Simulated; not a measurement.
# Hg4Br4Ag4S4, a composed functional: a self-consistent calculation at fixed positions

Program: an electronic-structure code (development build), plane waves with its own PAW datasets. The cell is a slab in vacuum. It was generated, and needn't be a real material.

## Input

Lengths are in Å, energies in eV and positions fractional. Keys for the starting density, mixing and convergence are left out.

```yaml
crystal:
  lattice:
    - [4.608509, 0.0, 0.0]
    - [-0.386335, 9.215115, 0.0]
    - [0.0, 0.0, 17.138692]
  atoms:
    - { symbol: Hg, position: [0.473915, 0.780005, 0.042593] }
    - { symbol: Hg, position: [0.439877, 0.256444, 0.325661] }
    - { symbol: Br, position: [0.022813, 0.006056, 0.050147] }
    - { symbol: Br, position: [0.962137, 0.028601, 0.369363] }
    - { symbol: Br, position: [0.055104, 0.470831, 0.044822] }
    - { symbol: Br, position: [0.054608, 0.524676, 0.35094] }
    - { symbol: Ag, position: [0.939758, 0.191179, 0.514633] }
    - { symbol: Ag, position: [0.055555, 0.185078, 0.153712] }
    - { symbol: Ag, position: [0.872801, 0.799471, 0.235879] }
    - { symbol: Ag, position: [0.944513, 0.792801, 0.437881] }
    - { symbol: S, position: [0.403438, 0.735922, 0.490658] }
    - { symbol: S, position: [0.505245, 0.753862, 0.19251] }
    - { symbol: S, position: [0.483669, 0.226218, 0.195681] }
    - { symbol: S, position: [0.419843, 0.240471, 0.468208] }
    - { symbol: Hg, position: [0.419452, 0.490791, 0.490857] }
    - { symbol: Hg, position: [0.508588, 0.508345, 0.185217] }
kpoints:
  mp_grid: { grid: [4, 2, 1], shift: [0.5, 0.0, 0.0] }
magnetization:
  spin_polarized: false
scf:
  occupations: { method: gaussian, width: 0.2985 }
  lower_state_search: "off"
hamiltonian:
  pseudopotentials: { kind: paw }
  xc: { exchange: r2scan, correlation: pbesol }
basis:
  ecutwfc: 500
```

## Result

- Free energy: -100647.4341 eV per cell, -6290.4646 eV per atom (its zero depends on the PAW datasets)
- Energy extrapolated to zero smearing: -100647.3476 eV per cell
- Valence electrons: 208
- k-points at the start of the run: 4
- Spin: not polarised

Electrons near each atom are the smooth valence density's integral over a sphere (radii in Å: Hg 1.40, Br 1.40, Ag 1.40, S 1.32). The spheres may overlap, only waves up to 11 Å⁻¹ are summed, and the values aren't ionic charges.

| Atom | Electrons |
|---|---|
| Hg 1 | 18.35 |
| Hg 2 | 18.65 |
| Br 3 | 6.12 |
| Br 4 | 6.18 |
| Br 5 | 6.01 |
| Br 6 | 6.10 |
| Ag 7 | 17.98 |
| Ag 8 | 18.28 |
| Ag 9 | 18.46 |
| Ag 10 | 18.06 |
| S 11 | 5.43 |
| S 12 | 6.22 |
| S 13 | 5.67 |
| S 14 | 5.51 |
| Hg 15 | 18.73 |
| Hg 16 | 18.57 |

Long-wave Fourier components of the smooth valence density, as the integral over the cell of the density times exp(-iG·r), in electrons:

| h k l | d, Å | Re | Im |
|---|---|---|---|
| 0 0 1 | 17.139 | -28.7 | -108 |
| 0 1 0 | 9.215 | -10.1 | -0.66 |
| 0 0 2 | 8.569 | 27.8 | -15.2 |
| 0 1 1 | 8.116 | 7.92 | 23.7 |
| 0 1 -1 | 8.116 | 8.96 | 14.2 |
| 0 1 2 | 6.275 | -1.20 | 11.0 |
| 0 1 -2 | 6.275 | 0.95 | 5.60 |
| 0 0 3 | 5.713 | -47.9 | -18.7 |
| 0 1 3 | 4.856 | 27.5 | 6.24 |
| 0 1 -3 | 4.856 | 5.54 | 17.9 |
| 0 2 0 | 4.608 | -45.7 | -1.60 |
| 1 0 0 | 4.604 | -2.70 | -6.06 |
| 0 2 1 | 4.450 | 10.5 | 31.0 |
| 0 2 -1 | 4.450 | 7.03 | -22.7 |

This state isn't known to be the ground state.
